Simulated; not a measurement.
# Cl6Si2, a composed functional: a self-consistent calculation at fixed positions

Program: an electronic-structure code (development build), plane waves with its own PAW datasets. The cell is a slab in vacuum. It was generated, and needn't be a real material.

## Input

Lengths are in Å, energies in eV and positions fractional. Keys for the starting density, mixing and convergence are left out.

```yaml
crystal:
  lattice:
    - [6.6339, 0.0, 0.0]
    - [-3.206152, 5.567916, 0.0]
    - [0.0, 0.0, 19.174684]
  atoms:
    - { symbol: Cl, position: [0.862171, 0.838313, 0.086761] }
    - { symbol: Cl, position: [0.515302, 0.492867, 0.265167] }
    - { symbol: Cl, position: [0.512292, 0.219701, 0.099006] }
    - { symbol: Cl, position: [0.165736, 0.862336, 0.258704] }
    - { symbol: Cl, position: [0.80378, 0.108474, 0.252281] }
    - { symbol: Cl, position: [0.213439, 0.496921, 0.099705] }
    - { symbol: Si, position: [0.516068, 0.491698, 0.065431] }
    - { symbol: Si, position: [0.824226, 0.829841, 0.296991] }
kpoints:
  mp_grid: { grid: [3, 3, 1], shift: [0.0, 0.0, 0.0] }
magnetization:
  spin_polarized: false
scf:
  occupations: { method: gaussian, width: 0.0693 }
  lower_state_search: "off"
hamiltonian:
  pseudopotentials: { kind: paw }
  xc: { exchange: r2scan, correlation: pbe }
basis:
  ecutwfc: 500
```

## Result

- Free energy: -7785.0193 eV per cell, -973.1274 eV per atom (its zero depends on the PAW datasets)
- Energy extrapolated to zero smearing: -7785.0044 eV per cell
- Valence electrons: 50
- k-points at the start of the run: 5
- Spin: not polarised

Electrons near each atom are the smooth valence density's integral over a sphere (radii in Å: Cl 1.28, Si 1.40). The spheres may overlap, only waves up to 11 Å⁻¹ are summed, and the values aren't ionic charges.

| Atom | Electrons |
|---|---|
| Cl 1 | 6.16 |
| Cl 2 | 6.21 |
| Cl 3 | 6.43 |
| Cl 4 | 6.17 |
| Cl 5 | 6.29 |
| Cl 6 | 6.23 |
| Si 7 | 3.89 |
| Si 8 | 3.37 |

Long-wave Fourier components of the smooth valence density, as its integral over the cell times exp(-iG·r), in electrons:

| h k l | d, Å | Re | Im |
|---|---|---|---|
| 0 0 1 | 19.175 | 18.3 | -37.5 |
| 0 0 2 | 9.587 | -12.9 | -16.6 |
| 0 0 3 | 6.392 | 2.18 | -0.56 |
| 1 0 0 | 5.749 | -2.90 | 2.76 |
| 1 -1 0 | 5.649 | 9.99 | -1.88 |
| 0 1 0 | 5.568 | -0.50 | 1.88 |
| 1 0 1 | 5.507 | -0.12 | 0.70 |
| 1 0 -1 | 5.507 | -4.97 | -2.05 |
| 1 -1 1 | 5.419 | 2.54 | -7.20 |
| 1 -1 -1 | 5.419 | 5.04 | 5.84 |
| 0 1 1 | 5.347 | -1.68 | -2.70 |
| 0 1 -1 | 5.347 | -5.22 | 0.13 |
| 1 0 2 | 4.930 | -2.88 | 0.26 |
| 1 0 -2 | 4.930 | 0.36 | -4.26 |

This state isn't known to be the ground state.
